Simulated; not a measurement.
# O2Br2Co2, r2SCAN with spin-orbit coupling: a self-consistent calculation at fixed positions

Program: an electronic-structure code (development build), plane waves with its own PAW datasets. The cell is a known structure type with other elements put in, at an estimated volume. It was generated, and needn't be a real material.

## Input

Lengths are in Å, energies in eV and positions fractional. Keys for the starting density, mixing and convergence are left out.

```yaml
crystal:
  lattice:
    - [3.836608, 0.0, 0.0]
    - [0.0, 3.405927, 0.0]
    - [0.0, 0.0, 8.152539]
  atoms:
    - { symbol: O, position: [0.75, 0.75, 0.9446] }
    - { symbol: O, position: [0.25, 0.25, 0.0554] }
    - { symbol: Br, position: [0.25, 0.25, 0.66804] }
    - { symbol: Br, position: [0.75, 0.75, 0.33196] }
    - { symbol: Co, position: [0.25, 0.75, 0.88068], spin: 3, spin_axis: [0.0, 0.0, 1.0] }
    - { symbol: Co, position: [0.75, 0.25, 0.11932], spin: -3, spin_axis: [0.0, 0.0, 1.0] }
kpoints:
  mp_grid: { grid: [5, 5, 3], shift: [0.0, 0.5, 0.0] }
magnetization:
  noncollinear: true
  spin_orbit: true
scf:
  occupations: { method: fermi_dirac, width: 0.1212 }
hamiltonian:
  pseudopotentials: { kind: paw_fr }
  xc: r2scan
basis:
  ecutwfc: 500
```

## Result

- Free energy: -16975.5185 eV per cell, -2829.2531 eV per atom (its zero depends on the PAW datasets)
- Energy extrapolated to zero smearing: -16975.4503 eV per cell
- Valence electrons: 60
- k-points at the start of the run: 22
- Spin: spinor wavefunctions
- Total spin moment of the cell: about (0.0, 0.0, 0.0) μB

Electrons near each atom are the smooth valence density's integral over a sphere (radii in Å: O 0.95, Br 1.40, Co 1.39). The spheres may overlap, only waves up to 11 Å⁻¹ are summed, and the values aren't ionic charges. The spin moments are the program's own, under a smooth weight round each atom that overlaps its neighbours', so an atom can show some of a neighbour's spin and they needn't add up to the total.

| Atom | Electrons | Spin moment (x, y, z), μB |
|---|---|---|
| O 1 | 5.63 | 0.00, 0.00, 0.38 |
| O 2 | 5.63 | 0.00, 0.00, -0.38 |
| Br 3 | 6.13 | 0.00, 0.00, 0.20 |
| Br 4 | 6.13 | 0.00, 0.00, -0.20 |
| Co 5 | 16.42 | 0.00, 0.00, 2.73 |
| Co 6 | 16.42 | 0.00, 0.00, -2.73 |

Long-wave Fourier components of the smooth valence density, as its integral over the cell times exp(-iG·r), in electrons:

| h k l | d, Å | Re | Im |
|---|---|---|---|
| 0 0 1 | 8.152 | 28.3 | 0.00 |
| 0 0 2 | 4.076 | 5.32 | 0.00 |
| 1 0 1 | 3.471 | 20.9 | 0.00 |
| 1 0 -1 | 3.471 | -20.9 | 0.00 |
| 0 1 1 | 3.143 | -14.9 | 0.00 |
| 0 1 -1 | 3.143 | 14.9 | 0.00 |
| 1 0 2 | 2.794 | 14.2 | 0.00 |
| 1 0 -2 | 2.794 | -14.2 | 0.00 |
| 0 0 3 | 2.717 | -5.94 | 0.00 |
| 0 1 2 | 2.614 | -31.6 | 0.00 |
| 0 1 -2 | 2.614 | 31.6 | 0.00 |
| 1 1 0 | 2.547 | 10.8 | 0.00 |
| 1 -1 0 | 2.547 | -10.8 | 0.00 |
| 1 1 1 | 2.431 | 10.6 | 0.00 |

This state isn't known to be the ground state.
